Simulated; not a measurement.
# CdIn2Te3Sb, RPBE: a self-consistent calculation at fixed positions

Program: an electronic-structure code (development build), plane waves with its own PAW datasets. The cell is a crystal's, with a point defect. It was generated, and needn't be a real material.

## Input

Lengths are in Å, energies in eV and positions fractional. Keys for the starting density, mixing and convergence are left out.

```yaml
crystal:
  lattice:
    - [-0.014406, 6.109221, -0.075373]
    - [6.23442, -0.014406, 0.091575]
    - [3.018498, 3.122725, -6.190385]
  atoms:
    - { symbol: Cd, position: [0.034861, 0.011685, 0.972037] }
    - { symbol: In, position: [0.498278, 0.537742, 0.013961] }
    - { symbol: In, position: [0.747542, 0.23612, 0.509627] }
    - { symbol: Te, position: [0.363463, 0.317108, 0.794868] }
    - { symbol: Sb, position: [0.620902, 0.115618, 0.214937] }
    - { symbol: Te, position: [0.846252, 0.872646, 0.74787] }
    - { symbol: Te, position: [0.104819, 0.606172, 0.235608] }
kpoints:
  mp_grid: { grid: [4, 3, 3], shift: [0.0, 0.5, 0.0] }
magnetization:
  spin_polarized: false
scf:
  occupations: { method: fermi_dirac }
  lower_state_search: "off"
hamiltonian:
  pseudopotentials: { kind: paw }
  xc: rpbe
basis:
  ecutwfc: 420
```

## Result

- Free energy: -46931.9341 eV per cell, -6704.5620 eV per atom (its zero depends on the PAW datasets)
- Energy extrapolated to zero smearing: -46931.8672 eV per cell
- Valence electrons: 109
- k-points at the start of the run: 19
- Spin: not polarised

Electrons near each atom are the smooth valence density's integral over a sphere (radii in Å: Cd 1.40, In 1.40, Te 1.40, Sb 1.40). The spheres may overlap, only waves up to 11 Å⁻¹ are summed, and the values aren't ionic charges.

| Atom | Electrons |
|---|---|
| Cd 1 | 19.16 |
| In 2 | 11.81 |
| In 3 | 11.67 |
| Te 4 | 14.45 |
| Sb 5 | 13.11 |
| Te 6 | 14.37 |
| Te 7 | 14.37 |

Long-wave Fourier components of the smooth valence density, as its integral over the cell times exp(-iG·r), in electrons:

| h k l | d, Å | Re | Im |
|---|---|---|---|
| 0 0 1 | 6.195 | 25.3 | 3.53 |
| 0 1 0 | 5.635 | 10.7 | -12.2 |
| 1 0 1 | 5.532 | 1.74 | -14.8 |
| 0 1 1 | 5.503 | 8.61 | 16.5 |
| 1 0 0 | 5.426 | 6.48 | 8.01 |
| 1 -1 0 | 4.371 | 15.8 | -0.52 |
| 1 1 1 | 4.353 | 14.0 | -2.38 |
| 1 -1 1 | 3.637 | 33.3 | 41.6 |
| 1 1 0 | 3.567 | 21.1 | 35.8 |
| 1 1 2 | 3.557 | 41.9 | -42.4 |
| 1 -1 -1 | 3.509 | 28.7 | -43.5 |
| 0 1 -1 | 3.490 | 2.46 | -2.00 |
| 1 0 2 | 3.461 | 11.4 | 7.61 |
| 0 1 2 | 3.397 | 7.56 | -4.89 |

This state isn't known to be the ground state.
